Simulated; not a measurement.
# NiSc, HSE06: a self-consistent calculation at fixed positions

Program: an electronic-structure code (development build), plane waves with its own PAW datasets. The cell is a known structure type with other elements put in, at an estimated volume. It was generated, and needn't be a real material.

## Input

Lengths are in Å, energies in eV and positions fractional. Keys for the starting density, mixing and convergence are left out.

```yaml
crystal:
  lattice:
    - [3.143559, 0.0, 0.0]
    - [0.0, 3.143559, 0.0]
    - [0.0, 0.0, 3.143559]
  atoms:
    - { symbol: Ni, position: [0.0, 0.0, 0.0] }
    - { symbol: Sc, position: [0.5, 0.5, 0.5] }
kpoints:
  mp_grid: { grid: [4, 4, 4], shift: [0, 0, 0] }
magnetization:
  spin_polarized: false
scf:
  occupations: { method: fermi_dirac }
hamiltonian:
  pseudopotentials: { kind: paw }
  xc: hse06
basis:
  ecutwfc: 420
```

## Result

The hybrid ran on the mesh above. Its free energy and density were then corrected to a 6×6×6 mesh, by adding the change that a PBE run showed between the two meshes.

- Free energy: -7974.6425 eV per cell, -3987.3213 eV per atom (its zero depends on the PAW datasets)
- Valence electrons: 29
- k-points at the start of the run: 10
- Spin: not polarised

Electrons near each atom are the smooth valence density's integral over a sphere (radii in Å: Ni 1.38, Sc 1.40). The spheres may overlap, only waves up to 11 Å⁻¹ are summed, and the values aren't ionic charges.

| Atom | Electrons |
|---|---|
| Ni 1 | 17.85 |
| Sc 2 | 9.60 |

Long-wave Fourier components of the smooth valence density, as its integral over the cell times exp(-iG·r), in electrons:

| h k l | d, Å | Re | Im |
|---|---|---|---|
| 0 0 1 | 3.144 | 7.52 | 0.00 |
| 0 1 0 | 3.144 | 7.52 | 0.00 |
| 1 0 0 | 3.144 | 7.52 | 0.00 |
| 0 1 1 | 2.223 | 16.0 | 0.00 |
| 0 1 -1 | 2.223 | 16.0 | 0.00 |
| 1 0 1 | 2.223 | 16.0 | 0.00 |
| 1 0 -1 | 2.223 | 16.0 | 0.00 |
| 1 1 0 | 2.223 | 16.0 | 0.00 |
| 1 -1 0 | 2.223 | 16.0 | 0.00 |
| 1 1 1 | 1.815 | 6.04 | 0.00 |
| 1 1 -1 | 1.815 | 6.04 | 0.00 |
| 1 -1 1 | 1.815 | 6.04 | 0.00 |
| 1 -1 -1 | 1.815 | 6.04 | 0.00 |
| 0 0 2 | 1.572 | 11.0 | 0.00 |

This state isn't known to be the ground state.
